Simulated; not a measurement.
# Ni2Mn2O8Li2, a composed functional: a self-consistent calculation at fixed positions

Program: an electronic-structure code (development build), plane waves with its own PAW datasets. The cell is a known structure type with other elements put in, at an estimated volume. It was generated, and needn't be a real material.

## Input

Lengths are in Å, energies in eV and positions fractional. Keys for the starting density, mixing and convergence are left out.

```yaml
crystal:
  lattice:
    - [2.746698, 4.20293673, 0.0]
    - [2.746698, -4.20293673, 0.0]
    - [0.0, 0.0, -6.08858034]
  atoms:
    - { symbol: Ni, position: [0.851, 0.149, 0.75] }
    - { symbol: Ni, position: [0.149, 0.851, 0.25] }
    - { symbol: Mn, position: [0.5, 0.5, 0.0] }
    - { symbol: Mn, position: [0.5, 0.5, 0.5] }
    - { symbol: O, position: [0.7335, 0.7717, 0.75] }
    - { symbol: O, position: [0.2665, 0.2283, 0.25] }
    - { symbol: O, position: [0.7717, 0.7335, 0.25] }
    - { symbol: O, position: [0.2283, 0.2665, 0.75] }
    - { symbol: O, position: [0.2584, 0.7416, 0.4686] }
    - { symbol: O, position: [0.7416, 0.2584, 0.9686] }
    - { symbol: O, position: [0.7416, 0.2584, 0.5314] }
    - { symbol: O, position: [0.2584, 0.7416, 0.0314] }
    - { symbol: Li, position: [0.1641, 0.8359, 0.75] }
    - { symbol: Li, position: [0.8359, 0.1641, 0.25] }
kpoints:
  mp_grid: { grid: [4, 4, 3], shift: [0.0, 0.0, 0.5] }
magnetization:
  spin_polarized: false
scf:
  occupations: { method: fermi_dirac, width: 0.015 }
  lower_state_search: "off"
hamiltonian:
  pseudopotentials: { kind: paw }
  xc: { exchange: { rpbe: 0.86, slater: 0.14 }, correlation: pbe }
basis:
  ecutwfc: 420
```

## Result

- Free energy: -24373.8885 eV per cell, -1740.9920 eV per atom (its zero depends on the PAW datasets)
- Energy extrapolated to zero smearing: -24373.8817 eV per cell
- Valence electrons: 120
- k-points at the start of the run: 14
- Spin: not polarised

Electrons near each atom are the smooth valence density's integral over a sphere (radii in Å: Ni 1.38, Mn 1.40, O 0.95, Li 1.40). The spheres may overlap, only waves up to 11 Å⁻¹ are summed, and the values aren't ionic charges.

| Atom | Electrons |
|---|---|
| Ni 1 | 20.37 |
| Ni 2 | 20.37 |
| Mn 3 | 14.71 |
| Mn 4 | 14.71 |
| O 5 | 5.68 |
| O 6 | 5.68 |
| O 7 | 5.68 |
| O 8 | 5.68 |
| O 9 | 5.74 |
| O 10 | 5.74 |
| O 11 | 5.74 |
| O 12 | 5.74 |
| Li 13 | 3.65 |
| Li 14 | 3.65 |

Long-wave Fourier components of the smooth valence density, as its integral over the cell times exp(-iG·r), in electrons:

| h k l | d, Å | Re | Im |
|---|---|---|---|
| 0 1 0 | 4.598 | -4.89 | 0.00 |
| 1 0 0 | 4.598 | -4.89 | 0.00 |
| 1 -1 0 | 4.203 | 12.4 | 0.00 |
| 0 1 1 | 3.670 | 23.7 | 0.00 |
| 0 1 -1 | 3.670 | -23.7 | 0.00 |
| 1 0 1 | 3.670 | -23.7 | 0.00 |
| 1 0 -1 | 3.670 | 23.7 | 0.00 |
| 1 -1 1 | 3.459 | -27.7 | 0.00 |
| 1 -1 -1 | 3.459 | 27.7 | 0.00 |
| 0 0 2 | 3.044 | -11.3 | 0.00 |
| 1 1 0 | 2.747 | 48.5 | 0.00 |
| 0 1 2 | 2.538 | -35.8 | 0.00 |
| 0 1 -2 | 2.538 | -35.8 | 0.00 |
| 1 0 2 | 2.538 | -35.8 | 0.00 |

This state isn't known to be the ground state.
